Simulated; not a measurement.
# BrI2NLi6, PBE: a self-consistent calculation at fixed positions

Program: an electronic-structure code (development build), plane waves with its own PAW datasets. The cell is strained, with displaced atoms. It was generated, and needn't be a real material.

## Input

Lengths are in Å, energies in eV and positions fractional. Keys for the starting density, mixing and convergence are left out.

```yaml
crystal:
  lattice:
    - [-0.237739, 4.551432, 4.405957]
    - [4.438795, -0.244078, 4.412296]
    - [4.323775, 4.442751, -0.129059]
  atoms:
    - { symbol: Br, position: [0.995543, 0.987444, 0.014417] }
    - { symbol: I, position: [0.732587, 0.759257, 0.754535] }
    - { symbol: I, position: [0.243257, 0.231658, 0.261419] }
    - { symbol: "N", position: [0.512438, 0.478322, 0.503319] }
    - { symbol: Li, position: [0.677811, 0.298211, 0.702086] }
    - { symbol: Li, position: [0.684098, 0.317559, 0.322826] }
    - { symbol: Li, position: [0.307981, 0.691052, 0.308562] }
    - { symbol: Li, position: [0.321117, 0.697969, 0.689472] }
    - { symbol: Li, position: [0.682404, 0.685674, 0.315063] }
    - { symbol: Li, position: [0.312811, 0.318953, 0.686939] }
kpoints:
  mp_grid: { grid: [4, 4, 4], shift: [0.0, 0.0, 0.0] }
magnetization:
  spin_polarized: false
scf:
  occupations: { method: fermi_dirac }
  lower_state_search: "off"
hamiltonian:
  pseudopotentials: { kind: paw }
  xc: pbe
basis:
  ecutwfc: 420
```

## Result

- Free energy: -19428.6578 eV per cell, -1942.8658 eV per atom (its zero depends on the PAW datasets)
- Energy extrapolated to zero smearing: -19428.6578 eV per cell
- Valence electrons: 64
- k-points at the start of the run: 36
- Spin: not polarised

Electrons near each atom are the smooth valence density's integral over a sphere (radii in Å: Br 1.40, I 1.40, N 1.02, Li 1.40). The spheres may overlap, only waves up to 11 Å⁻¹ are summed, and the values aren't ionic charges.

| Atom | Electrons |
|---|---|
| Br 1 | 6.11 |
| I 2 | 15.13 |
| I 3 | 15.13 |
| N 4 | 5.18 |
| Li 5 | 3.56 |
| Li 6 | 4.13 |
| Li 7 | 3.10 |
| Li 8 | 3.18 |
| Li 9 | 3.57 |
| Li 10 | 3.82 |

Long-wave Fourier components of the smooth valence density, as its integral over the cell times exp(-iG·r), in electrons:

| h k l | d, Å | Re | Im |
|---|---|---|---|
| 0 1 0 | 5.363 | -2.32 | -0.12 |
| 1 0 0 | 5.357 | -6.30 | 0.40 |
| 0 0 1 | 5.192 | -5.57 | -0.22 |
| 1 1 1 | 4.996 | -5.99 | -0.04 |
| 1 0 1 | 4.607 | -11.4 | -1.73 |
| 0 1 1 | 4.489 | -11.1 | 1.26 |
| 1 1 0 | 4.471 | -10.9 | -1.91 |
| 1 -1 0 | 3.348 | 28.0 | -0.04 |
| 0 1 -1 | 3.260 | 27.1 | 2.70 |
| 1 0 -1 | 3.215 | 27.3 | 3.04 |
| 2 1 1 | 3.159 | 26.8 | 2.03 |
| 1 2 1 | 3.123 | 26.2 | 3.48 |
| 1 1 2 | 3.097 | 26.2 | 0.23 |
| 1 -1 1 | 2.843 | -3.29 | 0.39 |

This state isn't known to be the ground state.
